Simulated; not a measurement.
# SrGa2As2, a composed functional: a self-consistent calculation at fixed positions

Program: an electronic-structure code (development build), plane waves with its own PAW datasets. The cell is a known structure type with other elements put in, at an estimated volume. It was generated, and needn't be a real material.

## Input

Lengths are in Å, energies in eV and positions fractional. Keys for the starting density, mixing and convergence are left out.

```yaml
crystal:
  lattice:
    - [2.034178, 3.523299, 0.0]
    - [-2.034178, 3.523299, 0.0]
    - [0.0, -2.348866, 8.621229]
  atoms:
    - { symbol: Sr, position: [0.0, 0.0, 0.0] }
    - { symbol: Ga, position: [0.2086, 0.2086, 0.6258] }
    - { symbol: Ga, position: [0.7914, 0.7914, 0.3742] }
    - { symbol: As, position: [0.40736, 0.40736, 0.22208] }
    - { symbol: As, position: [0.59264, 0.59264, 0.77792] }
kpoints:
  mp_grid: { grid: [3, 3, 1], shift: [0, 0, 0] }
magnetization:
  spin_polarized: false
scf:
  occupations: { method: methfessel_paxton, width: 0.1058 }
hamiltonian:
  pseudopotentials: { kind: paw }
  xc:
    exchange: pbe
    correlation: pbe
    exx: [{ coeff: 0.33, omega: 0.843 }, { coeff: 0.12 }]
basis:
  ecutwfc: 420
```

## Result

The hybrid ran on the mesh above. Its free energy and density were then corrected to a 5×5×2 mesh, by adding the change that a PBE run showed between the two meshes.

- Free energy: -20830.9549 eV per cell, -4166.1910 eV per atom (its zero depends on the PAW datasets)
- Valence electrons: 66
- k-points at the start of the run: 4
- Spin: not polarised

Electrons near each atom are the smooth valence density's integral over a sphere (radii in Å: Sr 1.40, Ga 1.40, As 1.40). The spheres may overlap, only waves up to 11 Å⁻¹ are summed, and the values aren't ionic charges.

| Atom | Electrons |
|---|---|
| Sr 1 | 8.10 |
| Ga 2 | 11.72 |
| Ga 3 | 11.72 |
| As 4 | 14.07 |
| As 5 | 14.07 |

Long-wave Fourier components of the smooth valence density, as the integral over the cell of the density times exp(-iG·r), in electrons:

| h k l | d, Å | Re | Im |
|---|---|---|---|
| 0 0 1 | 8.621 | -3.49 | 0.00 |
| 0 0 2 | 4.311 | -16.6 | 0.00 |
| 0 1 0 | 3.491 | -8.05 | 0.00 |
| 1 0 0 | 3.491 | -8.05 | 0.00 |
| 1 1 -1 | 3.491 | -8.05 | 0.00 |
| 0 1 -1 | 3.399 | -2.79 | 0.00 |
| 1 0 -1 | 3.399 | -2.79 | 0.00 |
| 1 1 0 | 3.399 | -2.77 | 0.00 |
| 0 1 1 | 3.094 | -0.10 | 0.00 |
| 1 0 1 | 3.094 | -0.10 | 0.00 |
| 1 1 -2 | 3.094 | -0.08 | 0.00 |
| 0 1 -2 | 2.912 | 40.7 | 0.00 |
| 1 0 -2 | 2.912 | 40.7 | 0.00 |
| 1 1 1 | 2.912 | 40.7 | 0.00 |

This state isn't known to be the ground state.
